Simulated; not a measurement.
# Sn2As4S12K4, PBEsol: a self-consistent calculation at fixed positions

Program: an electronic-structure code (development build), plane waves with its own PAW datasets. The cell is a crystal's, with a point defect. It was generated, and needn't be a real material.

## Input

Lengths are in Å, energies in eV and positions fractional. Keys for the starting density, mixing and convergence are left out.

```yaml
crystal:
  lattice:
    - [9.730103, 5.644452, -0.053994]
    - [-3.232763, 5.626085, -0.019631]
    - [-0.018427, -0.03495, 6.916834]
  atoms:
    - { symbol: Sn, position: [0.998812, 0.00943, 0.018537] }
    - { symbol: Sn, position: [0.491184, 0.513822, 0.986137] }
    - { symbol: As, position: [0.159765, 0.494248, 0.058423] }
    - { symbol: S, position: [0.677011, 0.004331, 0.081224] }
    - { symbol: As, position: [0.33288, 0.015082, 0.947043] }
    - { symbol: As, position: [0.827849, 0.46412, 0.947512] }
    - { symbol: S, position: [0.075382, 0.265209, 0.190441] }
    - { symbol: S, position: [0.555196, 0.752592, 0.207844] }
    - { symbol: S, position: [0.340671, 0.41002, 0.256493] }
    - { symbol: S, position: [0.836525, 0.975809, 0.228544] }
    - { symbol: S, position: [0.088899, 0.77639, 0.236451] }
    - { symbol: As, position: [0.610442, 0.273314, 0.242153] }
    - { symbol: S, position: [0.430766, 0.232497, 0.774747] }
    - { symbol: S, position: [0.961367, 0.72384, 0.747537] }
    - { symbol: S, position: [0.158132, 0.052175, 0.77595] }
    - { symbol: S, position: [0.68355, 0.570087, 0.762565] }
    - { symbol: S, position: [0.38948, 0.738904, 0.755842] }
    - { symbol: S, position: [0.912964, 0.232343, 0.786952] }
    - { symbol: K, position: [0.144877, 0.504487, 0.59931] }
    - { symbol: K, position: [0.64408, 0.01817, 0.587707] }
    - { symbol: K, position: [0.318416, 0.990087, 0.369313] }
    - { symbol: K, position: [0.841346, 0.490878, 0.39354] }
kpoints:
  mp_grid: { grid: [2, 3, 3], shift: [0.5, 0.5, 0.0] }
magnetization:
  spin_polarized: false
scf:
  occupations: { method: fermi_dirac }
  lower_state_search: "off"
hamiltonian:
  pseudopotentials: { kind: paw }
  xc: pbesol
total_charge: 2
basis:
  ecutwfc: 420
```

## Result

- Free energy: -47853.9829 eV per cell, -2175.1810 eV per atom (its zero depends on the PAW datasets)
- Energy extrapolated to zero smearing: -47853.8418 eV per cell
- Valence electrons: 194
- k-points at the start of the run: 9
- Spin: not polarised

Electrons near each atom are the smooth valence density's integral over a sphere (radii in Å: Sn 1.40, As 1.40, S 1.32, K 1.40). The spheres may overlap, only waves up to 11 Å⁻¹ are summed, and the values aren't ionic charges.

| Atom | Electrons |
|---|---|
| Sn 1 | 12.75 |
| Sn 2 | 12.45 |
| As 3 | 14.24 |
| S 4 | 5.44 |
| As 5 | 14.19 |
| As 6 | 14.23 |
| S 7 | 5.78 |
| S 8 | 5.29 |
| S 9 | 5.15 |
| S 10 | 5.44 |
| S 11 | 5.35 |
| As 12 | 14.01 |
| S 13 | 5.40 |
| S 14 | 5.11 |
| S 15 | 5.28 |
| S 16 | 5.31 |
| S 17 | 5.29 |
| S 18 | 5.51 |
| K 19 | 7.89 |
| K 20 | 7.85 |
| K 21 | 7.88 |
| K 22 | 7.86 |

Long-wave Fourier components of the smooth valence density, as its integral over the cell times exp(-iG·r), in electrons:

| h k l | d, Å | Re | Im |
|---|---|---|---|
| 1 0 0 | 11.248 | 0.85 | -3.84 |
| 0 0 1 | 6.917 | 51.0 | -8.75 |
| 0 1 0 | 6.489 | -9.08 | -14.9 |
| 1 0 -1 | 5.917 | 0.71 | -11.1 |
| 1 0 1 | 5.867 | 8.46 | -3.25 |
| 1 1 0 | 5.630 | 1.86 | -5.44 |
| 2 0 0 | 5.624 | 1.41 | -2.57 |
| 1 -1 0 | 5.611 | -10.9 | -13.8 |
| 0 1 -1 | 4.747 | 2.87 | -5.65 |
| 0 1 1 | 4.718 | -15.2 | -5.51 |
| 1 1 -1 | 4.388 | -3.16 | -3.78 |
| 2 0 -1 | 4.384 | 28.8 | 7.99 |
| 1 -1 1 | 4.358 | 17.4 | -1.27 |
| 1 -1 -1 | 4.356 | 11.8 | -3.60 |

This state isn't known to be the ground state.
